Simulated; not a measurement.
# Ti4C2S2, PBE +U with spin-orbit coupling: a self-consistent calculation at fixed positions

Program: an electronic-structure code (development build), plane waves with its own PAW datasets. The cell is strained, with displaced atoms. It was generated, and needn't be a real material.

## Input

Lengths are in Å, energies in eV and positions fractional. Keys for the starting density, mixing and convergence are left out.

```yaml
crystal:
  lattice:
    - [1.594444, 2.772985, 0.003824]
    - [-1.572826, 2.760505, -0.02935]
    - [0.115747, -0.051421, 10.998762]
  atoms:
    - { symbol: Ti, position: [0.329936, 0.349263, 0.101191], spin: 1, spin_axis: [0.01052, -0.00467, 0.99993] }
    - { symbol: Ti, position: [0.671472, 0.665496, 0.601594], spin: 1, spin_axis: [0.01052, -0.00467, 0.99993] }
    - { symbol: Ti, position: [0.323279, 0.356035, 0.400954], spin: 1, spin_axis: [0.01052, -0.00467, 0.99993] }
    - { symbol: Ti, position: [0.665553, 0.659374, 0.901614], spin: 1, spin_axis: [0.01052, -0.00467, 0.99993] }
    - { symbol: C, position: [0.008133, 0.002096, 0.00063] }
    - { symbol: C, position: [0.987675, 0.01611, 0.501695] }
    - { symbol: S, position: [0.674645, 0.668458, 0.247617] }
    - { symbol: S, position: [0.321457, 0.347868, 0.749377] }
kpoints:
  mp_grid: { grid: [6, 7, 2], shift: [0.5, 0.5, 0.0] }
magnetization:
  noncollinear: true
  spin_orbit: true
scf:
  occupations: { method: fermi_dirac }
hamiltonian:
  pseudopotentials: { kind: paw_fr }
  xc: pbe
  hubbard:
    projectors: all-electron-ortho-atomic
    sites: [{ species: Ti, l: d, u_eff: 4.13 }]
basis:
  ecutwfc: 420
```

## Result

- Free energy: -12298.0530 eV per cell, -1537.2566 eV per atom (its zero depends on the PAW datasets)
- Energy extrapolated to zero smearing: -12298.0167 eV per cell
- Valence electrons: 68
- k-points at the start of the run: 84
- Spin: spinor wavefunctions
- Total spin moment of the cell: about (0.0, 0.0, 0.0) μB

Electrons near each atom are the smooth valence density's integral over a sphere (radii in Å: Ti 1.40, C 1.06, S 1.32). The spheres may overlap, only waves up to 11 Å⁻¹ are summed, and the values aren't ionic charges. The spin moments are the program's own, under a smooth weight round each atom that overlaps its neighbours', so an atom can show some of a neighbour's spin and they needn't add up to the total.

| Atom | Electrons | Spin moment (x, y, z), μB |
|---|---|---|
| Ti 1 | 11.42 | 0.00, 0.00, -0.01 |
| Ti 2 | 11.42 | 0.00, 0.00, 0.01 |
| Ti 3 | 11.35 | 0.00, 0.00, 0.01 |
| Ti 4 | 11.39 | 0.00, 0.00, -0.01 |
| C 5 | 4.03 | 0.00, 0.00, 0.00 |
| C 6 | 4.03 | 0.00, 0.00, 0.00 |
| S 7 | 5.74 | 0.00, 0.00, 0.00 |
| S 8 | 5.73 | 0.00, 0.00, 0.00 |

Eigenvalues of the Hubbard occupation matrices (spin and orbital together):

- Ti 1 3d: 0.24 0.24 0.27 0.27 0.29 0.29 0.30 0.30 0.31 0.32
- Ti 2 3d: 0.23 0.24 0.27 0.27 0.28 0.28 0.31 0.31 0.31 0.32
- Ti 3 3d: 0.23 0.23 0.27 0.28 0.28 0.29 0.30 0.30 0.31 0.32
- Ti 4 3d: 0.24 0.24 0.27 0.27 0.28 0.29 0.30 0.30 0.31 0.31

Long-wave Fourier components of the smooth valence density, as its integral over the cell times exp(-iG·r), in electrons:

| h k l | d, Å | Re | Im |
|---|---|---|---|
| 0 0 1 | 10.997 | 0.11 | 0.01 |
| 0 0 2 | 5.498 | 10.1 | -0.50 |
| 0 0 3 | 3.666 | 0.04 | 0.06 |
| 1 1 0 | 2.767 | -10.3 | 0.30 |
| 1 0 0 | 2.758 | -10.4 | -0.16 |
| 0 0 4 | 2.749 | -12.7 | 0.80 |
| 0 1 0 | 2.739 | -13.1 | 0.59 |
| 1 1 -1 | 2.689 | -9.79 | -0.15 |
| 1 0 1 | 2.684 | -10.2 | -0.27 |
| 1 1 1 | 2.677 | 10.4 | -0.71 |
| 0 1 -1 | 2.672 | 9.16 | -0.35 |
| 1 0 -1 | 2.667 | 9.37 | 0.01 |
| 0 1 1 | 2.644 | -9.12 | 0.52 |
| 1 1 -2 | 2.481 | 2.08 | -0.59 |

This state isn't known to be the ground state.
